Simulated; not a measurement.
# O3BaZr, a composed functional: a self-consistent calculation at fixed positions

Program: an electronic-structure code (development build), plane waves with its own PAW datasets. The cell is strained, with displaced atoms. It was generated, and needn't be a real material.

## Input

Lengths are in Å, energies in eV and positions fractional. Keys for the starting density, mixing and convergence are left out.

```yaml
crystal:
  lattice:
    - [4.158643, 0.00522, -0.015421]
    - [0.00522, 4.249836, 0.014213]
    - [-0.015421, 0.014213, 4.192587]
  atoms:
    - { symbol: O, position: [0.024662, 0.522076, 0.481735] }
    - { symbol: O, position: [0.486151, 0.000549, 0.51269] }
    - { symbol: O, position: [0.487582, 0.477441, 0.988143] }
    - { symbol: Ba, position: [0.993078, 0.019706, 0.01314] }
    - { symbol: Zr, position: [0.52711, 0.51248, 0.478143] }
kpoints:
  mp_grid: { grid: [4, 4, 4], shift: [0.5, 0.5, 0.5] }
magnetization:
  spin_polarized: false
scf:
  occupations: { method: fermi_dirac }
  lower_state_search: "off"
hamiltonian:
  pseudopotentials: { kind: paw }
  xc:
    exchange: { pbe: { weight: 1.0, kappa: 0.586, mu: 0.1069 } }
    correlation: { pbe: { weight: 1.0, beta: 0.0674 } }
basis:
  ecutwfc: 420
```

## Result

- Free energy: -11622.5510 eV per cell, -2324.5102 eV per atom (its zero depends on the PAW datasets)
- Energy extrapolated to zero smearing: -11622.5510 eV per cell
- Valence electrons: 40
- k-points at the start of the run: 32
- Spin: not polarised

Electrons near each atom are the smooth valence density's integral over a sphere (radii in Å: O 0.95, Ba 1.40, Zr 1.40). The spheres may overlap, only waves up to 11 Å⁻¹ are summed, and the values aren't ionic charges.

| Atom | Electrons |
|---|---|
| O 1 | 5.70 |
| O 2 | 5.66 |
| O 3 | 5.68 |
| Ba 4 | 7.37 |
| Zr 5 | 10.46 |

Long-wave Fourier components of the smooth valence density, as its integral over the cell times exp(-iG·r), in electrons:

| h k l | d, Å | Re | Im |
|---|---|---|---|
| 0 1 0 | 4.250 | -7.62 | -0.10 |
| 0 0 1 | 4.192 | -7.60 | -1.33 |
| 1 0 0 | 4.159 | -7.60 | -0.12 |
| 0 1 1 | 2.995 | 4.76 | -1.06 |
| 1 1 0 | 2.976 | 4.58 | 0.21 |
| 0 1 -1 | 2.974 | 4.41 | -3.18 |
| 1 -1 0 | 2.969 | 4.58 | -0.60 |
| 1 0 -1 | 2.963 | 4.42 | 0.59 |
| 1 0 1 | 2.942 | 4.60 | -0.79 |
| 1 -1 -1 | 2.434 | 9.00 | 1.16 |
| 1 1 -1 | 2.427 | 8.97 | 1.36 |
| 1 1 1 | 2.426 | 8.82 | 0.61 |
| 1 -1 1 | 2.411 | 8.93 | 0.42 |
| 0 2 0 | 2.125 | 14.4 | -0.86 |

This state isn't known to be the ground state.
